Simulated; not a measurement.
# Cd2O2Cl2H2, PBE: a self-consistent calculation at fixed positions

Program: an electronic-structure code (development build), plane waves with its own PAW datasets. The cell is disordered. It was generated, and needn't be a real material.

## Input

Lengths are in Å, energies in eV and positions fractional. Keys for the starting density, mixing and convergence are left out.

```yaml
crystal:
  lattice:
    - [4.527496, 0.522826, -0.143015]
    - [-0.898192, 5.426688, -0.50433]
    - [-0.057691, -0.560241, 5.009777]
  atoms:
    - { symbol: Cd, position: [0.806666, 0.51926, 0.673703] }
    - { symbol: Cd, position: [0.039881, 0.849776, 0.260048] }
    - { symbol: O, position: [0.258311, 0.206965, 0.673587] }
    - { symbol: O, position: [0.595809, 0.971356, 0.571324] }
    - { symbol: Cl, position: [0.205198, 0.354341, 0.245112] }
    - { symbol: Cl, position: [0.670221, 0.177363, 0.026256] }
    - { symbol: H, position: [0.540946, 0.81217, 0.03959] }
    - { symbol: H, position: [0.031752, 0.013152, 0.844646] }
kpoints:
  mp_grid: { grid: [4, 4, 4], shift: [0.0, 0.0, 0.0] }
magnetization:
  spin_polarized: false
scf:
  occupations: { method: fermi_dirac }
  lower_state_search: "off"
hamiltonian:
  pseudopotentials: { kind: paw }
  xc: pbe
basis:
  ecutwfc: 420
```

## Result

- Free energy: -19823.9250 eV per cell, -2477.9906 eV per atom (its zero depends on the PAW datasets)
- Energy extrapolated to zero smearing: -19823.8269 eV per cell
- Valence electrons: 68
- k-points at the start of the run: 36
- Spin: not polarised

Electrons near each atom are the smooth valence density's integral over a sphere (radii in Å: Cd 1.40, O 0.95, Cl 1.28, H 0.66). The spheres may overlap, only waves up to 11 Å⁻¹ are summed, and the values aren't ionic charges.

| Atom | Electrons |
|---|---|
| Cd 1 | 18.40 |
| Cd 2 | 18.43 |
| O 3 | 5.29 |
| O 4 | 5.27 |
| Cl 5 | 6.13 |
| Cl 6 | 6.08 |
| H 7 | 0.48 |
| H 8 | 0.43 |

Long-wave Fourier components of the smooth valence density, as its integral over the cell times exp(-iG·r), in electrons:

| h k l | d, Å | Re | Im |
|---|---|---|---|
| 0 1 0 | 5.405 | 0.04 | 3.02 |
| 0 0 1 | 4.931 | -9.47 | -0.58 |
| 1 0 0 | 4.545 | 15.9 | 8.62 |
| 0 1 -1 | 4.073 | -6.63 | 12.7 |
| 1 -1 0 | 3.583 | 2.04 | -22.3 |
| 1 0 -1 | 3.457 | 14.1 | 8.84 |
| 1 1 0 | 3.383 | -5.70 | 1.34 |
| 0 1 1 | 3.325 | 13.5 | -18.5 |
| 1 0 1 | 3.237 | -16.8 | -14.0 |
| 1 1 -1 | 3.049 | -11.5 | 24.1 |
| 1 -1 1 | 3.018 | 0.97 | -1.22 |
| 1 -1 -1 | 2.792 | -2.58 | 10.7 |
| 0 2 0 | 2.703 | 6.08 | 9.04 |
| 0 2 -1 | 2.601 | -26.3 | -15.6 |

This state isn't known to be the ground state.
